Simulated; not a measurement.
# CrNaO2, B3LYP: a self-consistent calculation at fixed positions

Program: an electronic-structure code (development build), plane waves with its own PAW datasets. The cell is a known structure type with other elements put in, at an estimated volume. It was generated, and needn't be a real material.

## Input

Lengths are in Å, energies in eV and positions fractional. Keys for the starting density, mixing and convergence are left out.

```yaml
crystal:
  lattice:
    - [1.503232, 2.603673, 0.0]
    - [-1.503232, 2.603673, 0.0]
    - [0.0, -1.735779, 5.47589]
  atoms:
    - { symbol: Cr, position: [0.5, 0.5, 0.5], spin: 3.0 }
    - { symbol: Na, position: [0.0, 0.0, 0.0] }
    - { symbol: O, position: [0.235, 0.235, 0.705] }
    - { symbol: O, position: [0.765, 0.765, 0.295] }
kpoints:
  mp_grid: { grid: [4, 4, 2], shift: [0, 0, 0] }
magnetization:
  spin_polarized: true
scf:
  occupations: { method: fermi_dirac }
hamiltonian:
  pseudopotentials: { kind: paw }
  xc: b3lyp
basis:
  ecutwfc: 420
```

## Result

The hybrid ran on the mesh above. Its free energy and density were then corrected to a 7×7×4 mesh, by adding the change that a BLYP run showed between the two meshes.

- Free energy: -6015.5052 eV per cell, -1503.8763 eV per atom (its zero depends on the PAW datasets)
- Valence electrons: 35
- k-points at the start of the run: 14
- Spin: collinear
- Total spin moment of the cell: about 3.0 μB

Electrons near each atom are the smooth valence density's integral over a sphere (radii in Å: Cr 1.40, Na 1.40, O 0.95). The spheres may overlap, only waves up to 11 Å⁻¹ are summed, and the values aren't ionic charges. The spin moments are the program's own, from other spheres that don't overlap.

| Atom | Electrons | Spin moment, μB |
|---|---|---|
| Cr 1 | 13.61 | 2.54 |
| Na 2 | 8.50 | 0.00 |
| O 3 | 5.74 | 0.02 |
| O 4 | 5.74 | 0.02 |

Long-wave Fourier components of the smooth valence density, as its integral over the cell times exp(-iG·r), in electrons:

| h k l | d, Å | Re | Im |
|---|---|---|---|
| 0 0 1 | 5.476 | -7.16 | 0.00 |
| 0 0 2 | 2.738 | 7.87 | 0.00 |
| 0 1 0 | 2.572 | -1.32 | 0.00 |
| 1 0 0 | 2.572 | -1.32 | 0.00 |
| 1 1 -1 | 2.572 | -1.32 | 0.00 |
| 0 1 -1 | 2.482 | 6.51 | 0.00 |
| 1 0 -1 | 2.482 | 6.51 | 0.00 |
| 1 1 0 | 2.482 | 6.51 | 0.00 |
| 1 0 1 | 2.199 | 19.4 | 0.00 |
| 0 1 1 | 2.199 | 19.4 | 0.00 |
| 1 1 -2 | 2.199 | 19.4 | 0.00 |
| 0 1 -2 | 2.041 | 1.45 | 0.00 |
| 1 0 -2 | 2.041 | 1.45 | 0.00 |
| 1 1 1 | 2.041 | 1.45 | 0.00 |

This state isn't known to be the ground state. A hybrid can settle in a wrong state on a partly filled d or f shell, so these values are doubtful.
